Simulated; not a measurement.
# In2Sb4S8Br2, r2SCAN: a self-consistent calculation at fixed positions

Program: an electronic-structure code (development build), plane waves with its own PAW datasets. The cell is a known structure type with other elements put in, at an estimated volume, with no exact symmetry. It was generated, and needn't be a real material.

## Input

Lengths are in Å, energies in eV and positions fractional. Keys for the starting density, mixing and convergence are left out.

```yaml
crystal:
  lattice:
    - [0.02085966, 3.87544388, 0.02971423]
    - [10.0969605, -1.88330166, -0.0618196]
    - [-4.36292001, 1.83565643, -10.22928685]
  atoms:
    - { symbol: In, position: [0.340967, 0.102209, 0.433429] }
    - { symbol: In, position: [0.674988, 0.898061, 0.566727] }
    - { symbol: Sb, position: [0.038694, 0.310481, 0.213687] }
    - { symbol: Sb, position: [0.977907, 0.698669, 0.7835] }
    - { symbol: Sb, position: [0.700138, 0.324775, 0.907166] }
    - { symbol: Sb, position: [0.28587, 0.683016, 0.088956] }
    - { symbol: S, position: [0.207739, 0.08371, 0.653801] }
    - { symbol: S, position: [0.784359, 0.921819, 0.344003] }
    - { symbol: S, position: [0.299086, 0.503884, 0.874975] }
    - { symbol: S, position: [0.679051, 0.486034, 0.127321] }
    - { symbol: S, position: [0.104896, 0.173475, 0.975292] }
    - { symbol: S, position: [0.912807, 0.820766, 0.019072] }
    - { symbol: S, position: [0.456259, 0.132382, 0.210793] }
    - { symbol: S, position: [0.528587, 0.862532, 0.781426] }
    - { symbol: Br, position: [0.909567, 0.330195, 0.526592] }
    - { symbol: Br, position: [0.114403, 0.669294, 0.466551] }
kpoints:
  mp_grid: { grid: [5, 2, 2], shift: [0.0, 0.5, 0.0] }
magnetization:
  spin_polarized: false
scf:
  occupations: { method: fermi_dirac, width: 0.1396 }
  lower_state_search: "off"
hamiltonian:
  pseudopotentials: { kind: paw }
  xc: r2scan
basis:
  ecutwfc: 500
```

## Result

- Free energy: -50060.4961 eV per cell, -3128.7810 eV per atom (its zero depends on the PAW datasets)
- Energy extrapolated to zero smearing: -50060.4946 eV per cell
- Valence electrons: 148
- k-points at the start of the run: 10
- Spin: not polarised

Electrons near each atom are the smooth valence density's integral over a sphere (radii in Å: In 1.40, Sb 1.40, S 1.32, Br 1.40). The spheres may overlap, only waves up to 11 Å⁻¹ are summed, and the values aren't ionic charges.

| Atom | Electrons |
|---|---|
| In 1 | 11.37 |
| In 2 | 11.35 |
| Sb 3 | 12.90 |
| Sb 4 | 12.97 |
| Sb 5 | 12.97 |
| Sb 6 | 12.96 |
| S 7 | 5.33 |
| S 8 | 5.34 |
| S 9 | 5.40 |
| S 10 | 5.38 |
| S 11 | 5.27 |
| S 12 | 5.33 |
| S 13 | 5.26 |
| S 14 | 5.33 |
| Br 15 | 6.08 |
| Br 16 | 6.08 |

Long-wave Fourier components of the smooth valence density, as its integral over the cell times exp(-iG·r), in electrons:

| h k l | d, Å | Re | Im |
|---|---|---|---|
| 0 0 1 | 10.263 | 9.79 | 0.20 |
| 0 1 0 | 9.314 | 2.44 | 0.16 |
| 0 1 -1 | 8.806 | -11.9 | -0.22 |
| 0 1 1 | 5.858 | -43.8 | 0.38 |
| 0 1 -2 | 5.484 | -5.37 | 0.46 |
| 0 0 2 | 5.132 | 8.94 | 0.13 |
| 0 2 -1 | 5.041 | -13.2 | 1.95 |
| 0 2 0 | 4.657 | -24.6 | 1.78 |
| 0 2 -2 | 4.403 | 3.56 | -1.48 |
| 0 1 2 | 3.900 | 15.2 | -0.45 |
| 1 0 0 | 3.798 | 10.4 | -2.13 |
| 1 -1 1 | 3.771 | 8.10 | -1.40 |
| 0 2 1 | 3.731 | -20.4 | -0.03 |
| 0 1 -3 | 3.711 | -18.5 | 2.11 |

This state isn't known to be the ground state.
